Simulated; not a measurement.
# Cd2Er4Se8, a composed functional: a self-consistent calculation at fixed positions

Program: an electronic-structure code (development build), plane waves with its own PAW datasets. The cell is a known structure type with other elements put in, then strained and with its atoms displaced. It was generated, and needn't be a real material.

## Input

Lengths are in Å, energies in eV and positions fractional. Keys for the starting density, mixing and convergence are left out.

```yaml
crystal:
  lattice:
    - [-0.031261, 5.997866, 5.788443]
    - [5.849062, -0.048586, 5.805768]
    - [5.80887, 5.974998, -0.008393]
  atoms:
    - { symbol: Cd, position: [0.141976, 0.134647, 0.108397] }
    - { symbol: Cd, position: [0.895429, 0.857817, 0.87694] }
    - { symbol: Er, position: [0.516457, 0.507868, 0.46628] }
    - { symbol: Er, position: [0.991643, 0.513796, 0.51091] }
    - { symbol: Er, position: [0.503664, 0.504524, 0.974294] }
    - { symbol: Er, position: [0.513506, 0.996304, 0.482074] }
    - { symbol: Se, position: [0.288935, 0.239069, 0.251436] }
    - { symbol: Se, position: [0.282298, 0.74557, 0.741271] }
    - { symbol: Se, position: [0.260017, 0.260661, 0.713598] }
    - { symbol: Se, position: [0.718668, 0.280518, 0.740282] }
    - { symbol: Se, position: [0.720732, 0.23159, 0.284961] }
    - { symbol: Se, position: [0.727021, 0.744044, 0.738097] }
    - { symbol: Se, position: [0.259729, 0.74364, 0.252419] }
    - { symbol: Se, position: [0.74019, 0.743064, 0.280362] }
kpoints:
  mp_grid: { grid: [3, 3, 3], shift: [0.0, 0.0, 0.0] }
magnetization:
  spin_polarized: false
scf:
  occupations: { method: fermi_dirac }
  lower_state_search: standard
hamiltonian:
  pseudopotentials: { kind: paw }
  xc: { exchange: r2scan, correlation: pbe }
basis:
  ecutwfc: 500
```

## Result

- Free energy: -108757.1384 eV per cell, -7768.3670 eV per atom (its zero depends on the PAW datasets)
- Energy extrapolated to zero smearing: -108756.4223 eV per cell
- Valence electrons: 256
- k-points at the start of the run: 14
- Spin: not polarised

Electrons near each atom are the smooth valence density's integral over a sphere (radii in Å: Cd 1.40, Er 1.40, Se 1.40). The spheres may overlap, only waves up to 11 Å⁻¹ are summed, and the values aren't ionic charges.

| Atom | Electrons |
|---|---|
| Cd 1 | 18.57 |
| Cd 2 | 18.51 |
| Er 3 | 19.89 |
| Er 4 | 19.83 |
| Er 5 | 19.92 |
| Er 6 | 20.00 |
| Se 7 | 15.13 |
| Se 8 | 15.17 |
| Se 9 | 15.10 |
| Se 10 | 15.12 |
| Se 11 | 15.18 |
| Se 12 | 15.21 |
| Se 13 | 15.11 |
| Se 14 | 15.22 |

Long-wave Fourier components of the smooth valence density, as the integral over the cell of the density times exp(-iG·r), in electrons:

| h k l | d, Å | Re | Im |
|---|---|---|---|
| 0 1 0 | 6.834 | -19.2 | 4.61 |
| 1 0 0 | 6.807 | -30.6 | 2.20 |
| 0 0 1 | 6.773 | -24.6 | -0.44 |
| 1 1 1 | 6.760 | 23.8 | 1.38 |
| 1 0 1 | 6.010 | 3.33 | -4.18 |
| 0 1 1 | 5.844 | -1.27 | -8.57 |
| 1 1 0 | 5.801 | -2.94 | -0.05 |
| 1 -1 0 | 4.215 | 32.3 | -9.74 |
| 0 1 -1 | 4.183 | 31.7 | 7.15 |
| 2 1 1 | 4.165 | -34.0 | -0.64 |
| 1 1 2 | 4.165 | -34.3 | 13.5 |
| 1 2 1 | 4.120 | -31.5 | 3.50 |
| 1 0 -1 | 4.114 | 32.3 | -15.0 |
| 1 -1 1 | 3.620 | 51.5 | 0.57 |

This state isn't known to be the ground state. Spin polarisation was switched off, and a magnetic state may lie much lower.
